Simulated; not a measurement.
# Mg4I8, PBE: a self-consistent calculation at fixed positions

Program: an electronic-structure code (development build), plane waves with its own PAW datasets. The cell is a slab in vacuum. It was generated, and needn't be a real material.

## Input

Lengths are in Å, energies in eV and positions fractional. Keys for the starting density, mixing and convergence are left out.

```yaml
crystal:
  lattice:
    - [6.843924, 0.0, 0.0]
    - [-0.05548, 4.143707, 0.0]
    - [0.0, 0.0, 27.188273]
  atoms:
    - { symbol: Mg, position: [0.014561, 0.37221, 0.111233] }
    - { symbol: Mg, position: [0.037896, 0.894671, 0.236528] }
    - { symbol: Mg, position: [0.987778, 0.41997, 0.369389] }
    - { symbol: Mg, position: [0.927101, 0.030879, 0.509444] }
    - { symbol: I, position: [0.251622, 0.939767, 0.064419] }
    - { symbol: I, position: [0.272224, 0.426504, 0.192409] }
    - { symbol: I, position: [0.254874, 0.980393, 0.329098] }
    - { symbol: I, position: [0.263543, 0.458634, 0.460668] }
    - { symbol: I, position: [0.674525, 0.434354, 0.02367] }
    - { symbol: I, position: [0.752677, 0.851056, 0.153904] }
    - { symbol: I, position: [0.736424, 0.409079, 0.285135] }
    - { symbol: I, position: [0.754065, 0.987158, 0.422185] }
kpoints:
  mp_grid: { grid: [3, 4, 1], shift: [0.5, 0.0, 0.0] }
magnetization:
  spin_polarized: false
scf:
  occupations: { method: fermi_dirac, width: 0.0346 }
  lower_state_search: "off"
hamiltonian:
  pseudopotentials: { kind: paw }
  xc: pbe
basis:
  ecutwfc: 420
```

## Result

- Free energy: -67806.6201 eV per cell, -5650.5517 eV per atom (its zero depends on the PAW datasets)
- Energy extrapolated to zero smearing: -67806.5988 eV per cell
- Valence electrons: 176
- k-points at the start of the run: 7
- Spin: not polarised

Electrons near each atom are the smooth valence density's integral over a sphere (radii in Å: Mg 1.40, I 1.40). The spheres may overlap, only waves up to 11 Å⁻¹ are summed, and the values aren't ionic charges.

| Atom | Electrons |
|---|---|
| Mg 1 | 8.78 |
| Mg 2 | 8.73 |
| Mg 3 | 8.77 |
| Mg 4 | 8.67 |
| I 5 | 15.08 |
| I 6 | 15.15 |
| I 7 | 15.13 |
| I 8 | 15.08 |
| I 9 | 14.94 |
| I 10 | 15.12 |
| I 11 | 15.11 |
| I 12 | 15.16 |

Long-wave Fourier components of the smooth valence density, as its integral over the cell times exp(-iG·r), in electrons:

| h k l | d, Å | Re | Im |
|---|---|---|---|
| 0 0 1 | 27.188 | -3.38 | -105 |
| 0 0 2 | 13.594 | 9.86 | -3.30 |
| 0 0 3 | 9.063 | -6.31 | -34.2 |
| 1 0 0 | 6.843 | 23.1 | 0.06 |
| 0 0 4 | 6.797 | 8.37 | -0.71 |
| 1 0 1 | 6.636 | -15.6 | -13.1 |
| 1 0 -1 | 6.636 | -9.55 | 18.6 |
| 1 0 2 | 6.112 | -7.58 | 3.45 |
| 1 0 -2 | 6.112 | -1.10 | 3.87 |
| 1 0 3 | 5.461 | -14.4 | 4.45 |
| 1 0 -3 | 5.461 | -9.51 | 8.37 |
| 0 0 5 | 5.438 | -3.30 | -18.1 |
| 1 0 4 | 4.822 | -12.3 | 1.74 |
| 1 0 -4 | 4.822 | -3.61 | 2.57 |

This state isn't known to be the ground state.
